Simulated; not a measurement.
# Nd4Os8, a composed functional: a self-consistent calculation at fixed positions

Program: an electronic-structure code (development build), plane waves with its own PAW datasets. The cell is a slab in vacuum. It was generated, and needn't be a real material.

## Input

Lengths are in Å, energies in eV and positions fractional. Keys for the starting density, mixing and convergence are left out.

```yaml
crystal:
  lattice:
    - [5.475059, 0.0, 0.0]
    - [3.147124, -4.77906, 0.0]
    - [0.0, 0.0, 23.88859132]
  atoms:
    - { symbol: Nd, position: [0.05399, 0.0495, 0.35581839] }
    - { symbol: Nd, position: [0.325539, 0.379805, 0.53434757] }
    - { symbol: Nd, position: [0.350788, 0.404982, 0.39328801] }
    - { symbol: Nd, position: [0.675481, 0.700126, 0.5785776] }
    - { symbol: Os, position: [0.866698, 0.880389, 0.46719717] }
    - { symbol: Os, position: [0.148909, 0.194731, 0.6405709] }
    - { symbol: Os, position: [0.729318, 0.719091, 0.37564928] }
    - { symbol: Os, position: [0.001953, 0.045883, 0.55792114] }
    - { symbol: Os, position: [0.365636, 0.897076, 0.46511717] }
    - { symbol: Os, position: [0.659936, 0.211925, 0.64309296] }
    - { symbol: Os, position: [0.840337, 0.396906, 0.47151799] }
    - { symbol: Os, position: [0.125613, 0.693549, 0.64418162] }
kpoints:
  mp_grid: { grid: [4, 4, 1], shift: [0.0, 0.5, 0.0] }
magnetization:
  spin_polarized: false
scf:
  occupations: { method: fermi_dirac }
  lower_state_search: "off"
hamiltonian:
  pseudopotentials: { kind: paw }
  xc: { exchange: b88, correlation: lda }
efield:
  axis: 3
  dipole_correction: true
  amplitude: -0.248
basis:
  ecutwfc: 420
```

## Result

- Free energy: -121788.7894 eV per cell, -10149.0658 eV per atom (its zero depends on the PAW datasets)
- Energy extrapolated to zero smearing: -121787.7701 eV per cell
- Valence electrons: 184
- k-points at the start of the run: 8
- Spin: not polarised

Electrons near each atom are the smooth valence density's integral over a sphere (radii in Å: Nd 1.40, Os 1.40). The spheres may overlap, only waves up to 11 Å⁻¹ are summed, and the values aren't ionic charges.

| Atom | Electrons |
|---|---|
| Nd 1 | 11.65 |
| Nd 2 | 11.75 |
| Nd 3 | 11.69 |
| Nd 4 | 11.74 |
| Os 5 | 14.94 |
| Os 6 | 14.84 |
| Os 7 | 14.78 |
| Os 8 | 15.10 |
| Os 9 | 14.95 |
| Os 10 | 14.82 |
| Os 11 | 14.95 |
| Os 12 | 14.76 |

Long-wave Fourier components of the smooth valence density, as the integral over the cell of the density times exp(-iG·r), in electrons:

| h k l | d, Å | Re | Im |
|---|---|---|---|
| 0 0 1 | 23.889 | -147 | 12.3 |
| 0 0 2 | 11.944 | 63.1 | -12.6 |
| 0 0 3 | 7.963 | 12.3 | 0.12 |
| 0 0 4 | 5.972 | -38.0 | 14.8 |
| 1 1 0 | 4.922 | 5.15 | -3.79 |
| 1 1 1 | 4.821 | -12.2 | 13.5 |
| 1 1 -1 | 4.821 | 6.26 | -2.82 |
| 0 1 0 | 4.779 | 12.5 | -0.66 |
| 0 0 5 | 4.778 | 15.8 | -20.6 |
| 0 1 1 | 4.686 | 2.75 | -0.81 |
| 0 1 -1 | 4.686 | -22.5 | -2.07 |
| 1 0 0 | 4.573 | 21.4 | 3.36 |
| 1 1 2 | 4.551 | 8.89 | -20.2 |
| 1 1 -2 | 4.551 | -11.2 | 3.25 |

This state isn't known to be the ground state. Spin polarisation was switched off, and a magnetic state may lie much lower.
